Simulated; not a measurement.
# ThSe, PBE: a self-consistent calculation at fixed positions

Program: an electronic-structure code (development build), plane waves with its own PAW datasets. The cell is a known structure type with other elements put in, then strained and with its atoms displaced. It was generated, and needn't be a real material.

## Input

Lengths are in Å, energies in eV and positions fractional. Keys for the starting density, mixing and convergence are left out.

```yaml
crystal:
  lattice:
    - [0.006509, 3.055271, 3.070065]
    - [3.10124, -0.043005, 3.11958]
    - [3.075715, 3.079261, -0.01748]
  atoms:
    - { symbol: Th, position: [0.959501, 0.975523, 0.034619] }
    - { symbol: Se, position: [0.498067, 0.520524, 0.472514] }
kpoints:
  mp_grid: { grid: [5, 5, 5], shift: [0.0, 0.5, 0.0] }
magnetization:
  spin_polarized: false
scf:
  occupations: { method: fermi_dirac }
  lower_state_search: "off"
hamiltonian:
  pseudopotentials: { kind: paw }
  xc: pbe
basis:
  ecutwfc: 420
```

## Result

- Free energy: -18705.4694 eV per cell, -9352.7347 eV per atom (its zero depends on the PAW datasets)
- Energy extrapolated to zero smearing: -18705.4366 eV per cell
- Valence electrons: 28
- k-points at the start of the run: 63
- Spin: not polarised

Electrons near each atom are the smooth valence density's integral over a sphere (radii in Å: Th 1.40, Se 1.40). The spheres may overlap, only waves up to 11 Å⁻¹ are summed, and the values aren't ionic charges.

| Atom | Electrons |
|---|---|
| Th 1 | 8.51 |
| Se 2 | 15.18 |

Long-wave Fourier components of the smooth valence density, as the integral over the cell of the density times exp(-iG·r), in electrons:

| h k l | d, Å | Re | Im |
|---|---|---|---|
| 0 1 0 | 3.616 | -6.83 | 2.40 |
| 0 0 1 | 3.577 | -6.83 | -3.23 |
| 1 1 1 | 3.550 | -6.98 | 0.31 |
| 1 0 0 | 3.540 | -7.08 | 1.17 |
| 1 1 0 | 3.103 | 14.7 | 0.32 |
| 1 0 1 | 3.088 | 14.9 | 2.17 |
| 0 1 1 | 3.085 | 15.0 | 0.23 |
| 0 1 -1 | 2.213 | 9.75 | -1.96 |
| 1 2 1 | 2.199 | 10.0 | -0.08 |
| 1 -1 0 | 2.189 | 10.0 | 1.36 |
| 1 0 -1 | 2.177 | 9.74 | -0.65 |
| 1 1 2 | 2.176 | 9.82 | 1.88 |
| 2 1 1 | 2.166 | 9.78 | 1.23 |
| 1 2 0 | 1.887 | -6.38 | 2.16 |

This state isn't known to be the ground state.
